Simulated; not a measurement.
# YV2O8K3, PBE: a self-consistent calculation at fixed positions

Program: an electronic-structure code (development build), plane waves with its own PAW datasets. The cell matches entry 4331323 of the Crystallography Open Database, at 1.000 times its volume per atom.

## Input

Lengths are in Å, energies in eV and positions fractional. Keys for the starting density, mixing and convergence are left out.

```yaml
crystal:
  lattice:
    - [5.8889, 0.0, 0.0]
    - [-2.94445, 5.09994, 0.0]
    - [0.0, 0.0, 7.6295]
  atoms:
    - { symbol: "Y", position: [0.0, 0.0, 0.5] }
    - { symbol: V, position: [0.6667, 0.3333, 0.7485] }
    - { symbol: V, position: [0.3333, 0.6667, 0.2515] }
    - { symbol: O, position: [0.6667, 0.3333, 0.9587] }
    - { symbol: O, position: [0.3333, 0.6667, 0.0413] }
    - { symbol: O, position: [0.3504, 0.1752, 0.6735] }
    - { symbol: O, position: [0.8248, 0.1752, 0.6735] }
    - { symbol: O, position: [0.8248, 0.6496, 0.6735] }
    - { symbol: O, position: [0.1752, 0.3504, 0.3265] }
    - { symbol: O, position: [0.1752, 0.8248, 0.3265] }
    - { symbol: O, position: [0.6496, 0.8248, 0.3265] }
    - { symbol: K, position: [0.6667, 0.3333, 0.2931] }
    - { symbol: K, position: [0.3333, 0.6667, 0.7069] }
    - { symbol: K, position: [0.0, 0.0, 0.0] }
kpoints:
  mp_grid: { grid: [4, 4, 3], shift: [0.0, 0.0, 0.0] }
magnetization:
  spin_polarized: false
scf:
  occupations: { method: methfessel_paxton, width: 0.0396 }
  lower_state_search: "off"
hamiltonian:
  pseudopotentials: { kind: paw }
  xc: pbe
basis:
  ecutwfc: 420
```

## Result

- Free energy: -18842.5692 eV per cell, -1345.8978 eV per atom (its zero depends on the PAW datasets)
- Energy extrapolated to zero smearing: -18842.5692 eV per cell
- Valence electrons: 112
- k-points at the start of the run: 17
- Spin: not polarised

Electrons near each atom are the smooth valence density's integral over a sphere (radii in Å: Y 1.40, V 1.40, O 0.95, K 1.40). The spheres may overlap, only waves up to 11 Å⁻¹ are summed, and the values aren't ionic charges.

| Atom | Electrons |
|---|---|
| Y 1 | 9.11 |
| V 2 | 15.31 |
| V 3 | 15.31 |
| O 4 | 5.76 |
| O 5 | 5.76 |
| O 6 | 5.76 |
| O 7 | 5.76 |
| O 8 | 5.76 |
| O 9 | 5.76 |
| O 10 | 5.76 |
| O 11 | 5.76 |
| K 12 | 7.86 |
| K 13 | 7.86 |
| K 14 | 7.79 |

Long-wave Fourier components of the smooth valence density, as its integral over the cell times exp(-iG·r), in electrons:

| h k l | d, Å | Re | Im |
|---|---|---|---|
| 0 0 1 | 7.630 | -10.9 | 0.00 |
| 0 1 0 | 5.100 | -4.69 | 0.00 |
| 1 0 0 | 5.100 | -4.69 | 0.00 |
| 1 -1 0 | 5.100 | -4.72 | 0.00 |
| 0 1 1 | 4.240 | 12.4 | 0.00 |
| 0 1 -1 | 4.240 | -23.6 | 0.00 |
| 1 0 1 | 4.240 | -23.6 | 0.00 |
| 1 0 -1 | 4.240 | 12.4 | 0.00 |
| 1 -1 1 | 4.240 | 12.4 | 0.00 |
| 1 -1 -1 | 4.240 | -23.6 | 0.00 |
| 0 0 2 | 3.815 | -25.3 | 0.00 |
| 1 0 2 | 3.055 | 16.6 | 0.00 |
| 1 0 -2 | 3.055 | 18.4 | 0.00 |
| 0 1 2 | 3.055 | 18.4 | 0.00 |

This state isn't known to be the ground state.
